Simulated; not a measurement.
# CN2OH4, a composed functional: a self-consistent calculation at fixed positions

Program: an electronic-structure code (development build), plane waves with its own PAW datasets. The system is an isolated atom, molecule or cluster in a periodic box.

## Input

Lengths are in Å, energies in eV and positions fractional. Keys for the starting density, mixing and convergence are left out.

```yaml
crystal:
  lattice:
    - [12.063158, 0.0, 0.0]
    - [0.0, 10.633668, 0.0]
    - [0.0, 0.0, 12.474312]
  atoms:
    - { symbol: C, position: [0.540280713, 0.513683461, 0.534502321], spin: 0.25 }
    - { symbol: "N", position: [0.429884948, 0.560973719, 0.521953236], spin: 0.25 }
    - { symbol: "N", position: [0.382148334, 0.537966917, 0.434871751], spin: 0.25 }
    - { symbol: O, position: [0.617851666, 0.581256894, 0.492134344], spin: 0.25 }
    - { symbol: H, position: [0.543324367, 0.418743106, 0.51102149] }
    - { symbol: H, position: [0.554098558, 0.499763962, 0.622424101] }
    - { symbol: H, position: [0.419690002, 0.486665392, 0.377575899] }
    - { symbol: H, position: [0.602573425, 0.572619679, 0.415655474] }
kpoints:
  mp_grid: { grid: [1, 1, 1], shift: [0.0, 0.0, 0.0] }
magnetization:
  spin_polarized: true
scf:
  occupations: { method: fermi_dirac }
hamiltonian:
  pseudopotentials: { kind: paw }
  xc: { exchange: r2scan, correlation: pbesol }
basis:
  ecutwfc: 500
total_charge: -1
```

## Result

- Free energy: -1657.3813 eV per cell, -207.1727 eV per atom (its zero depends on the PAW datasets)
- Energy extrapolated to zero smearing: -1657.3131 eV per cell
- Valence electrons: 25
- k-points at the start of the run: 1
- Spin: collinear
- Total spin moment of the cell: about 1.0 μB

Electrons near each atom are the smooth valence density's integral over a sphere (radii in Å: C 1.06, N 1.02, O 0.95, H 0.66). The spheres may overlap, only waves up to 11 Å⁻¹ are summed, and the values aren't ionic charges. The spin moments are the program's own, from other spheres that don't overlap.

| Atom | Electrons | Spin moment, μB |
|---|---|---|
| C 1 | 5.38 | 0.00 |
| N 2 | 5.60 | 0.09 |
| N 3 | 5.54 | 0.06 |
| O 4 | 6.16 | 0.00 |
| H 5 | 0.97 | 0.00 |
| H 6 | 0.88 | 0.00 |
| H 7 | 1.01 | 0.00 |
| H 8 | 1.05 | 0.00 |

Long-wave Fourier components of the smooth valence density, as its integral over the cell times exp(-iG·r), in electrons:

| h k l | d, Å | Re | Im |
|---|---|---|---|
| 0 0 1 | 12.474 | -22.4 | -1.13 |
| 1 0 0 | 12.063 | -19.7 | 0.10 |
| 0 1 0 | 10.634 | -21.9 | 6.23 |
| 1 0 1 | 8.672 | 16.9 | 0.12 |
| 1 0 -1 | 8.672 | 19.6 | -0.68 |
| 0 1 1 | 8.092 | 20.7 | -5.00 |
| 0 1 -1 | 8.092 | 19.9 | -6.93 |
| 1 1 0 | 7.977 | 17.3 | -4.46 |
| 1 -1 0 | 7.977 | 18.3 | 5.05 |
| 1 1 1 | 6.720 | -14.7 | 4.15 |
| 1 1 -1 | 6.720 | -16.9 | 4.86 |
| 1 -1 1 | 6.720 | -15.4 | -4.88 |
| 1 -1 -1 | 6.720 | -18.5 | -4.19 |
| 0 0 2 | 6.237 | 18.0 | 1.66 |

This state isn't known to be the ground state.
